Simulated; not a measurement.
# Rh2Nb, r2SCAN: a self-consistent calculation at fixed positions

Program: an electronic-structure code (development build), plane waves with its own PAW datasets. The cell is a known structure type with other elements put in, then strained and with its atoms displaced. It was generated, and needn't be a real material.

## Input

Lengths are in Å, energies in eV and positions fractional. Keys for the starting density, mixing and convergence are left out.

```yaml
crystal:
  lattice:
    - [0.001494, -0.037499, 3.809283]
    - [2.670401, -0.021949, 0.001059]
    - [1.301311, 4.094796, -1.944255]
  atoms:
    - { symbol: Rh, position: [0.32428, 0.671251, 0.649848] }
    - { symbol: Rh, position: [0.665994, 0.258673, 0.34031] }
    - { symbol: Nb, position: [0.88767, 0.057379, 0.942805] }
kpoints:
  mp_grid: { grid: [5, 7, 5], shift: [0.0, 0.5, 0.5] }
magnetization:
  spin_polarized: false
scf:
  occupations: { method: fermi_dirac, width: 0.0492 }
  lower_state_search: "off"
hamiltonian:
  pseudopotentials: { kind: paw }
  xc: r2scan
basis:
  ecutwfc: 500
```

## Result

- Free energy: -17394.0477 eV per cell, -5798.0159 eV per atom (its zero depends on the PAW datasets)
- Energy extrapolated to zero smearing: -17394.0361 eV per cell
- Valence electrons: 47
- k-points at the start of the run: 88
- Spin: not polarised

Electrons near each atom are the smooth valence density's integral over a sphere (radii in Å: Rh 1.40, Nb 1.40). The spheres may overlap, only waves up to 11 Å⁻¹ are summed, and the values aren't ionic charges.

| Atom | Electrons |
|---|---|
| Rh 1 | 16.92 |
| Rh 2 | 16.74 |
| Nb 3 | 11.95 |

Long-wave Fourier components of the smooth valence density, as its integral over the cell times exp(-iG·r), in electrons:

| h k l | d, Å | Re | Im |
|---|---|---|---|
| 0 0 1 | 4.086 | -6.38 | 2.70 |
| 1 0 -1 | 3.478 | -3.55 | 2.69 |
| 1 0 0 | 3.426 | -5.43 | 4.74 |
| 0 1 0 | 2.550 | 0.28 | -3.04 |
| 0 1 1 | 2.526 | -5.91 | -2.90 |
| 1 0 -2 | 2.237 | 20.1 | -0.54 |
| 1 0 1 | 2.195 | 17.2 | 4.72 |
| 1 1 0 | 2.187 | 18.5 | 5.13 |
| 1 -1 -1 | 2.186 | 17.8 | -0.47 |
| 0 0 2 | 2.043 | -2.20 | 2.25 |
| 1 1 -1 | 1.948 | -5.62 | -2.11 |
| 1 -1 0 | 1.929 | -7.19 | 4.73 |
| 1 -1 -2 | 1.926 | -1.52 | 2.35 |
| 0 1 -1 | 1.923 | 14.2 | 0.02 |

This state isn't known to be the ground state.
